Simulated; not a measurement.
# I2Te2, PBE: a self-consistent calculation at fixed positions

Program: an electronic-structure code (development build), plane waves with its own PAW datasets. The cell is a known structure type with other elements put in, at an estimated volume. It was generated, and needn't be a real material.

## Input

Lengths are in Å, energies in eV and positions fractional. Keys for the starting density, mixing and convergence are left out.

```yaml
crystal:
  lattice:
    - [2.34264, 4.057568, 0.0]
    - [-2.34264, 4.057568, 0.0]
    - [0.0, 0.0, 7.281081]
  atoms:
    - { symbol: I, position: [0.0, 0.0, 0.0] }
    - { symbol: I, position: [0.0, 0.0, 0.5] }
    - { symbol: Te, position: [0.33333, 0.33334, 0.25] }
    - { symbol: Te, position: [0.66666, 0.66667, 0.75] }
kpoints:
  mp_grid: { grid: [5, 5, 3], shift: [0.0, 0.0, 0.5] }
magnetization:
  spin_polarized: false
scf:
  occupations: { method: fermi_dirac }
  lower_state_search: "off"
hamiltonian:
  pseudopotentials: { kind: paw }
  xc: pbe
basis:
  ecutwfc: 420
```

## Result

- Free energy: -28983.8450 eV per cell, -7245.9613 eV per atom (its zero depends on the PAW datasets)
- Energy extrapolated to zero smearing: -28983.7915 eV per cell
- Valence electrons: 66
- k-points at the start of the run: 10
- Spin: not polarised

Electrons near each atom are the smooth valence density's integral over a sphere (radii in Å: I 1.40, Te 1.40). The spheres may overlap, only waves up to 11 Å⁻¹ are summed, and the values aren't ionic charges.

| Atom | Electrons |
|---|---|
| I 1 | 14.95 |
| I 2 | 14.95 |
| Te 3 | 13.91 |
| Te 4 | 13.91 |

Long-wave Fourier components of the smooth valence density, as its integral over the cell times exp(-iG·r), in electrons:

| h k l | d, Å | Re | Im |
|---|---|---|---|
| 0 1 0 | 4.058 | 13.3 | 0.00 |
| 1 0 0 | 4.058 | 13.3 | 0.00 |
| 1 1 0 | 4.058 | 13.3 | 0.00 |
| 0 0 2 | 3.640 | 1.58 | 0.00 |
| 0 1 1 | 3.544 | -18.4 | 0.00 |
| 0 1 -1 | 3.544 | 18.4 | 0.00 |
| 1 0 1 | 3.544 | -18.4 | 0.00 |
| 1 0 -1 | 3.544 | 18.4 | 0.00 |
| 1 1 1 | 3.544 | 18.4 | 0.00 |
| 1 1 -1 | 3.544 | -18.4 | 0.00 |
| 0 1 2 | 2.710 | 26.8 | 0.00 |
| 0 1 -2 | 2.710 | 26.8 | 0.00 |
| 1 0 2 | 2.710 | 26.8 | 0.00 |
| 1 0 -2 | 2.710 | 26.8 | 0.00 |

This state isn't known to be the ground state.
